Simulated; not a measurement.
# Al2S15SeMo8, PBE: a self-consistent calculation at fixed positions

Program: an electronic-structure code (development build), plane waves with its own PAW datasets. The cell is a crystal's, with a point defect. It was generated, and needn't be a real material.

## Input

Lengths are in Å, energies in eV and positions fractional. Keys for the starting density, mixing and convergence are left out.

```yaml
crystal:
  lattice:
    - [-4.820674, 9.639178, 4.954404]
    - [4.688916, 0.069756, 4.683136]
    - [4.766921, 4.796837, -0.008249]
  atoms:
    - { symbol: Al, position: [0.997079, 0.991537, 0.006619] }
    - { symbol: Al, position: [0.498183, 0.509408, 0.991194] }
    - { symbol: S, position: [0.314417, 0.957834, 0.634086] }
    - { symbol: S, position: [0.817853, 0.462823, 0.636166] }
    - { symbol: S, position: [0.048458, 0.69054, 0.627593] }
    - { symbol: S, position: [0.550645, 0.177822, 0.628222] }
    - { symbol: S, position: [0.313262, 0.951233, 0.097461] }
    - { symbol: Se, position: [0.817463, 0.451208, 0.101924] }
    - { symbol: S, position: [0.314392, 0.434877, 0.627694] }
    - { symbol: S, position: [0.817223, 0.896286, 0.653193] }
    - { symbol: S, position: [0.070178, 0.198218, 0.127088] }
    - { symbol: S, position: [0.572135, 0.705788, 0.120531] }
    - { symbol: S, position: [0.300306, 0.421647, 0.129043] }
    - { symbol: S, position: [0.79761, 0.934222, 0.139719] }
    - { symbol: S, position: [0.066008, 0.202749, 0.595312] }
    - { symbol: S, position: [0.561158, 0.686778, 0.611175] }
    - { symbol: S, position: [0.069964, 0.661893, 0.134133] }
    - { symbol: S, position: [0.563808, 0.166642, 0.133861] }
    - { symbol: Mo, position: [0.199927, 0.599376, 0.393703] }
    - { symbol: Mo, position: [0.692112, 0.102982, 0.396572] }
    - { symbol: Mo, position: [0.398889, 0.80146, 0.391653] }
    - { symbol: Mo, position: [0.898915, 0.305783, 0.398243] }
    - { symbol: Mo, position: [0.205704, 0.60759, 0.805129] }
    - { symbol: Mo, position: [0.698789, 0.100483, 0.802811] }
    - { symbol: Mo, position: [0.199504, 0.011653, 0.39828] }
    - { symbol: Mo, position: [0.701409, 0.500088, 0.411089] }
kpoints:
  mp_grid: { grid: [2, 3, 3], shift: [0.0, 0.5, 0.0] }
magnetization:
  spin_polarized: false
scf:
  occupations: { method: methfessel_paxton, width: 0.0305 }
  lower_state_search: "off"
hamiltonian:
  pseudopotentials: { kind: paw }
  xc: pbe
basis:
  ecutwfc: 420
```

## Result

- Free energy: -59741.2560 eV per cell, -2297.7406 eV per atom (its zero depends on the PAW datasets)
- Energy extrapolated to zero smearing: -59741.2560 eV per cell
- Valence electrons: 224
- k-points at the start of the run: 10
- Spin: not polarised

Electrons near each atom are the smooth valence density's integral over a sphere (radii in Å: Al 1.40, S 1.32, Se 1.40, Mo 1.40). The spheres may overlap, only waves up to 11 Å⁻¹ are summed, and the values aren't ionic charges.

| Atom | Electrons |
|---|---|
| Al 1 | 2.68 |
| Al 2 | 2.86 |
| S 3 | 5.76 |
| S 4 | 5.70 |
| S 5 | 5.60 |
| S 6 | 5.79 |
| S 7 | 5.75 |
| Se 8 | 15.74 |
| S 9 | 5.96 |
| S 10 | 5.54 |
| S 11 | 5.51 |
| S 12 | 5.52 |
| S 13 | 5.60 |
| S 14 | 5.53 |
| S 15 | 5.53 |
| S 16 | 5.58 |
| S 17 | 5.58 |
| S 18 | 5.55 |
| Mo 19 | 13.18 |
| Mo 20 | 13.19 |
| Mo 21 | 13.22 |
| Mo 22 | 13.14 |
| Mo 23 | 13.23 |
| Mo 24 | 13.13 |
| Mo 25 | 13.21 |
| Mo 26 | 13.27 |

Long-wave Fourier components of the smooth valence density, as its integral over the cell times exp(-iG·r), in electrons:

| h k l | d, Å | Re | Im |
|---|---|---|---|
| 1 0 0 | 11.212 | 3.16 | 8.29 |
| 1 0 1 | 5.748 | 6.53 | 3.50 |
| 0 1 1 | 5.714 | -9.37 | 3.42 |
| 0 1 0 | 5.648 | -9.55 | -2.44 |
| 2 0 0 | 5.606 | -52.1 | -12.2 |
| 0 0 1 | 5.517 | -36.1 | -24.3 |
| 1 1 1 | 5.503 | -49.0 | 14.1 |
| 1 -1 0 | 5.397 | -50.5 | 9.57 |
| 2 0 1 | 4.790 | 19.9 | 9.45 |
| 1 -1 -1 | 4.759 | 20.7 | -8.52 |
| 1 1 0 | 4.752 | 20.0 | -9.68 |
| 2 1 1 | 4.414 | 4.84 | -7.76 |
| 1 0 -1 | 4.413 | -0.77 | 9.00 |
| 2 -1 0 | 4.335 | 6.42 | -9.85 |

This state isn't known to be the ground state.
